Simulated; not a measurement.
# Ga3Mg3Cu3, LDA with spin-orbit coupling: a self-consistent calculation at fixed positions

Program: an electronic-structure code (development build), plane waves with its own PAW datasets. The cell is a known structure type with other elements put in, then strained and with its atoms displaced. It was generated, and needn't be a real material.

## Input

Lengths are in Å, energies in eV and positions fractional. Keys for the starting density, mixing and convergence are left out.

```yaml
crystal:
  lattice:
    - [6.988855, 0.020698, 0.108872]
    - [-3.476502, 5.869001, 0.096617]
    - [0.065822, 0.105451, 4.048659]
  atoms:
    - { symbol: Ga, position: [0.345141, 0.69895, 0.441053] }
    - { symbol: Ga, position: [0.616789, 0.336786, 0.395748] }
    - { symbol: Ga, position: [0.033799, 0.028889, 0.861661] }
    - { symbol: Mg, position: [0.285833, 0.989053, 0.431466] }
    - { symbol: Mg, position: [0.803643, 0.777196, 0.484962] }
    - { symbol: Mg, position: [0.979799, 0.203719, 0.506845] }
    - { symbol: Cu, position: [0.619088, 0.051361, 0.014185] }
    - { symbol: Cu, position: [0.409066, 0.397747, 0.903083] }
    - { symbol: Cu, position: [0.025545, 0.58478, 0.001129] }
kpoints:
  mp_grid: { grid: [3, 3, 5], shift: [0.5, 0.5, 0.5] }
magnetization:
  noncollinear: true
  spin_orbit: true
scf:
  occupations: { method: fermi_dirac }
hamiltonian:
  pseudopotentials: { kind: paw_fr }
  xc: lda
basis:
  ecutwfc: 420
```

## Result

- Free energy: -36488.7207 eV per cell, -4054.3023 eV per atom (its zero depends on the PAW datasets)
- Energy extrapolated to zero smearing: -36488.6684 eV per cell
- Valence electrons: 126
- k-points at the start of the run: 23
- Spin: spinor wavefunctions, with every site's spin moment under 0.01 μB

Electrons near each atom are the smooth valence density's integral over a sphere (radii in Å: Ga 1.40, Mg 1.40, Cu 1.40). The spheres may overlap, only waves up to 11 Å⁻¹ are summed, and the values aren't ionic charges.

| Atom | Electrons |
|---|---|
| Ga 1 | 11.94 |
| Ga 2 | 12.05 |
| Ga 3 | 12.41 |
| Mg 4 | 9.39 |
| Mg 5 | 9.14 |
| Mg 6 | 9.39 |
| Cu 7 | 18.28 |
| Cu 8 | 18.28 |
| Cu 9 | 18.16 |

Long-wave Fourier components of the smooth valence density, as its integral over the cell times exp(-iG·r), in electrons:

| h k l | d, Å | Re | Im |
|---|---|---|---|
| 1 0 0 | 6.017 | -4.36 | -3.83 |
| 1 -1 0 | 5.992 | -4.81 | -4.17 |
| 0 1 0 | 5.873 | 2.16 | -7.34 |
| 0 0 1 | 4.043 | 11.3 | 1.87 |
| 2 -1 0 | 3.493 | 1.85 | -2.92 |
| 1 0 1 | 3.442 | 7.82 | 8.84 |
| 1 1 0 | 3.423 | 9.21 | 23.6 |
| 0 1 1 | 3.414 | -0.33 | -8.31 |
| 1 -2 0 | 3.409 | 1.20 | 20.6 |
| 1 -1 1 | 3.353 | -14.2 | 21.4 |
| 1 -1 -1 | 3.350 | -4.03 | -20.6 |
| 1 0 -1 | 3.276 | -3.94 | -7.01 |
| 0 1 -1 | 3.253 | -11.7 | -8.27 |
| 2 0 0 | 3.009 | 21.9 | -0.88 |

This state isn't known to be the ground state.
